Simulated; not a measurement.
# CsSc, PBEsol with spin-orbit coupling: a self-consistent calculation at fixed positions

Program: an electronic-structure code (development build), plane waves with its own PAW datasets. The cell is a known structure type with other elements put in, then strained and with its atoms displaced. It was generated, and needn't be a real material.

## Input

Lengths are in Å, energies in eV and positions fractional. Keys for the starting density, mixing and convergence are left out.

```yaml
crystal:
  lattice:
    - [4.178746, 0.041535, 0.009661]
    - [0.041535, 4.092783, 0.000527]
    - [0.009661, 0.000527, 4.160844]
  atoms:
    - { symbol: Cs, position: [0.473996, 0.478128, 0.543675] }
    - { symbol: Sc, position: [0.97006, 0.049248, 0.97384] }
kpoints:
  mp_grid: { grid: [4, 5, 4], shift: [0.5, 0.5, 0.0] }
magnetization:
  noncollinear: true
  spin_orbit: true
scf:
  occupations: { method: fermi_dirac }
hamiltonian:
  pseudopotentials: { kind: paw_fr }
  xc: pbesol
basis:
  ecutwfc: 420
```

## Result

- Free energy: -7698.9923 eV per cell, -3849.4961 eV per atom (its zero depends on the PAW datasets)
- Energy extrapolated to zero smearing: -7698.9246 eV per cell
- Valence electrons: 20
- k-points at the start of the run: 40
- Spin: spinor wavefunctions, with every site's spin moment under 0.01 μB

Electrons near each atom are the smooth valence density's integral over a sphere (radii in Å: Cs 1.40, Sc 1.40). The spheres may overlap, only waves up to 11 Å⁻¹ are summed, and the values aren't ionic charges.

| Atom | Electrons |
|---|---|
| Cs 1 | 6.72 |
| Sc 2 | 9.37 |

Long-wave Fourier components of the smooth valence density, as its integral over the cell times exp(-iG·r), in electrons:

| h k l | d, Å | Re | Im |
|---|---|---|---|
| 1 0 0 | 4.178 | 2.96 | 0.68 |
| 0 0 1 | 4.161 | 3.09 | 2.57 |
| 0 1 0 | 4.092 | 2.71 | -2.99 |
| 1 0 1 | 2.955 | 8.58 | 1.81 |
| 1 1 0 | 2.953 | 8.79 | 0.09 |
| 1 0 -1 | 2.941 | 8.67 | 1.33 |
| 0 1 1 | 2.918 | 8.78 | -1.26 |
| 0 1 -1 | 2.917 | 7.94 | -1.67 |
| 1 -1 0 | 2.895 | 8.02 | 2.95 |
| 1 1 1 | 2.412 | 3.45 | 0.18 |
| 1 1 -1 | 2.404 | 3.50 | -2.33 |
| 1 -1 1 | 2.380 | 2.43 | 3.48 |
| 1 -1 -1 | 2.373 | 3.26 | 1.19 |
| 2 0 0 | 2.089 | 4.98 | 1.92 |

This state isn't known to be the ground state.
